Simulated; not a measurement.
# Hf, r2SCAN: a self-consistent calculation at fixed positions

Program: an electronic-structure code (development build), plane waves with its own PAW datasets. The system is an isolated atom, molecule or cluster in a periodic box.

## Input

Lengths are in Å, energies in eV and positions fractional. Keys for the starting density, mixing and convergence are left out.

```yaml
crystal:
  lattice:
    - [9.292191, 0.0, 0.0]
    - [0.0, 9.411963, 0.0]
    - [0.0, 0.0, 9.289864]
  atoms:
    - { symbol: Hf, position: [0.5, 0.5, 0.5], spin: 2.0 }
kpoints:
  mp_grid: { grid: [1, 1, 1], shift: [0.0, 0.0, 0.0] }
magnetization:
  spin_polarized: true
scf:
  occupations: { method: fermi_dirac }
hamiltonian:
  pseudopotentials: { kind: paw }
  xc: r2scan
basis:
  ecutwfc: 500
```

## Result

- Free energy: -15726.7321 eV per cell, -15726.7321 eV per atom (its zero depends on the PAW datasets)
- Energy extrapolated to zero smearing: -15726.7304 eV per cell
- Valence electrons: 26
- k-points at the start of the run: 1
- Spin: collinear
- Total spin moment of the cell: about 2.0 μB

Electrons near each atom are the smooth valence density's integral over a sphere (radii in Å: Hf 1.40). The spheres may overlap, only waves up to 11 Å⁻¹ are summed, and the values aren't ionic charges. The spin moments are the program's own, from other spheres that don't overlap.

| Atom | Electrons | Spin moment, μB |
|---|---|---|
| Hf 1 | 23.68 | 2.00 |

Long-wave Fourier components of the smooth valence density, as its integral over the cell times exp(-iG·r), in electrons:

| h k l | d, Å | Re | Im |
|---|---|---|---|
| 0 1 0 | 9.412 | -24.6 | 0.00 |
| 1 0 0 | 9.292 | -24.6 | 0.00 |
| 0 0 1 | 9.290 | -24.6 | 0.00 |
| 1 1 0 | 6.612 | 23.4 | 0.00 |
| 1 -1 0 | 6.612 | 23.4 | 0.00 |
| 0 1 1 | 6.612 | 23.4 | 0.00 |
| 0 1 -1 | 6.612 | 23.4 | 0.00 |
| 1 0 1 | 6.570 | 23.4 | 0.00 |
| 1 0 -1 | 6.570 | 23.4 | 0.00 |
| 1 1 1 | 5.387 | -22.3 | 0.00 |
| 1 1 -1 | 5.387 | -22.3 | 0.00 |
| 1 -1 1 | 5.387 | -22.3 | 0.00 |
| 1 -1 -1 | 5.387 | -22.3 | 0.00 |
| 0 2 0 | 4.706 | 21.5 | 0.00 |

This state isn't known to be the ground state.
